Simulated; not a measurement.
# RbF3V, r2SCAN: a self-consistent calculation at fixed positions

Program: an electronic-structure code (development build), plane waves with its own PAW datasets. The cell is strained, with displaced atoms. It was generated, and needn't be a real material.

## Input

Lengths are in Å, energies in eV and positions fractional. Keys for the starting density, mixing and convergence are left out.

```yaml
crystal:
  lattice:
    - [4.051884, 0.001152, -0.053849]
    - [0.001152, 4.177206, -0.031083]
    - [-0.053849, -0.031083, 4.095433]
  atoms:
    - { symbol: Rb, position: [0.009942, 0.996684, 0.970257] }
    - { symbol: F, position: [0.533254, 0.48135, 0.033308] }
    - { symbol: F, position: [0.015481, 0.504232, 0.564858] }
    - { symbol: F, position: [0.501382, 0.018724, 0.519781] }
    - { symbol: V, position: [0.484413, 0.473044, 0.499883] }
kpoints:
  mp_grid: { grid: [5, 4, 5], shift: [0.0, 0.5, 0.5] }
magnetization:
  spin_polarized: true
scf:
  occupations: { method: fermi_dirac }
hamiltonian:
  pseudopotentials: { kind: paw }
  xc: r2scan
basis:
  ecutwfc: 500
```

## Result

- Free energy: -8630.4540 eV per cell, -1726.0908 eV per atom (its zero depends on the PAW datasets)
- Energy extrapolated to zero smearing: -8630.4540 eV per cell
- Valence electrons: 43
- k-points at the start of the run: 50
- Spin: collinear
- Total spin moment of the cell: about 3.0 μB

Electrons near each atom are the smooth valence density's integral over a sphere (radii in Å: Rb 1.40, F 0.96, V 1.40). The spheres may overlap, only waves up to 11 Å⁻¹ are summed, and the values aren't ionic charges. The spin moments are the program's own, from other spheres that don't overlap.

| Atom | Electrons | Spin moment, μB |
|---|---|---|
| Rb 1 | 7.52 | 0.00 |
| F 2 | 6.79 | 0.04 |
| F 3 | 6.80 | 0.04 |
| F 4 | 6.79 | 0.04 |
| V 5 | 12.64 | 2.09 |

Long-wave Fourier components of the smooth valence density, as its integral over the cell times exp(-iG·r), in electrons:

| h k l | d, Å | Re | Im |
|---|---|---|---|
| 0 1 0 | 4.177 | -10.3 | -2.88 |
| 0 0 1 | 4.094 | -10.1 | 3.00 |
| 1 0 0 | 4.051 | -10.3 | -0.59 |
| 0 1 -1 | 2.946 | 6.63 | 0.97 |
| 1 0 -1 | 2.918 | 6.91 | -1.23 |
| 1 1 0 | 2.908 | 6.55 | 2.89 |
| 1 -1 0 | 2.908 | 6.53 | -2.88 |
| 0 1 1 | 2.902 | 6.25 | 1.75 |
| 1 0 1 | 2.842 | 7.62 | 5.38 |
| 1 1 -1 | 2.405 | 10.1 | -0.66 |
| 1 -1 -1 | 2.380 | 9.53 | 1.88 |
| 1 -1 1 | 2.361 | 8.77 | -3.88 |
| 1 1 1 | 2.339 | 9.09 | -6.40 |
| 0 2 0 | 2.088 | 20.3 | 1.88 |

This state isn't known to be the ground state.
